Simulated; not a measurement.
# ONiSb, r2SCANh: a self-consistent calculation at fixed positions

Program: an electronic-structure code (development build), plane waves with its own PAW datasets. The cell is a known structure type with other elements put in, then strained and with its atoms displaced. It was generated, and needn't be a real material.

## Input

Lengths are in Å, energies in eV and positions fractional. Keys for the starting density, mixing and convergence are left out.

```yaml
crystal:
  lattice:
    - [0.076292, 2.619132, 2.679948]
    - [2.733521, -0.067565, 2.823804]
    - [2.708255, 2.737723, -0.042298]
  atoms:
    - { symbol: O, position: [0.497197, 0.490805, 0.515612] }
    - { symbol: Ni, position: [0.268501, 0.253668, 0.243667], spin: 2.0 }
    - { symbol: Sb, position: [0.002139, 0.006725, 0.989257] }
kpoints:
  mp_grid: { grid: [4, 3, 3], shift: [0, 0, 0] }
magnetization:
  spin_polarized: true
scf:
  occupations: { method: cold, width: 0.1086 }
hamiltonian:
  pseudopotentials: { kind: paw }
  xc: r2scanh
basis:
  ecutwfc: 500
```

## Result

The hybrid ran on the mesh above. Its free energy and density were then corrected to a 6×6×6 mesh, by adding the change that an r2SCAN run showed between the two meshes.

- Free energy: -12908.1061 eV per cell, -4302.7020 eV per atom (its zero depends on the PAW datasets)
- Valence electrons: 39
- k-points at the start of the run: 19
- Spin: collinear
- Total spin moment of the cell: about 0.1 μB

Electrons near each atom are the smooth valence density's integral over a sphere (radii in Å: O 0.95, Ni 1.38, Sb 1.40). The spheres may overlap, only waves up to 11 Å⁻¹ are summed, and the values aren't ionic charges. The spin moments are the program's own, from other spheres that don't overlap.

| Atom | Electrons | Spin moment, μB |
|---|---|---|
| O 1 | 5.49 | 0.02 |
| Ni 2 | 18.24 | 0.03 |
| Sb 3 | 13.35 | 0.00 |

Long-wave Fourier components of the smooth valence density, as its integral over the cell times exp(-iG·r), in electrons:

| h k l | d, Å | Re | Im |
|---|---|---|---|
| 0 1 0 | 3.230 | 4.44 | -14.8 |
| 0 0 1 | 3.192 | 5.25 | -13.0 |
| 1 1 1 | 3.129 | 5.98 | 14.1 |
| 1 0 0 | 3.013 | 2.78 | -13.8 |
| 1 1 0 | 2.767 | -0.58 | 1.69 |
| 1 0 1 | 2.707 | -0.72 | 1.12 |
| 0 1 1 | 2.681 | -0.77 | -0.22 |
| 0 1 -1 | 2.005 | 19.3 | -0.85 |
| 1 2 1 | 1.963 | 18.9 | -1.34 |
| 1 1 2 | 1.925 | 18.6 | -0.51 |
| 1 0 -1 | 1.890 | 18.0 | -1.70 |
| 1 -1 0 | 1.885 | 18.1 | -0.90 |
| 2 1 1 | 1.872 | 17.8 | -2.17 |
| 1 2 0 | 1.708 | 3.94 | 8.19 |

This state isn't known to be the ground state.
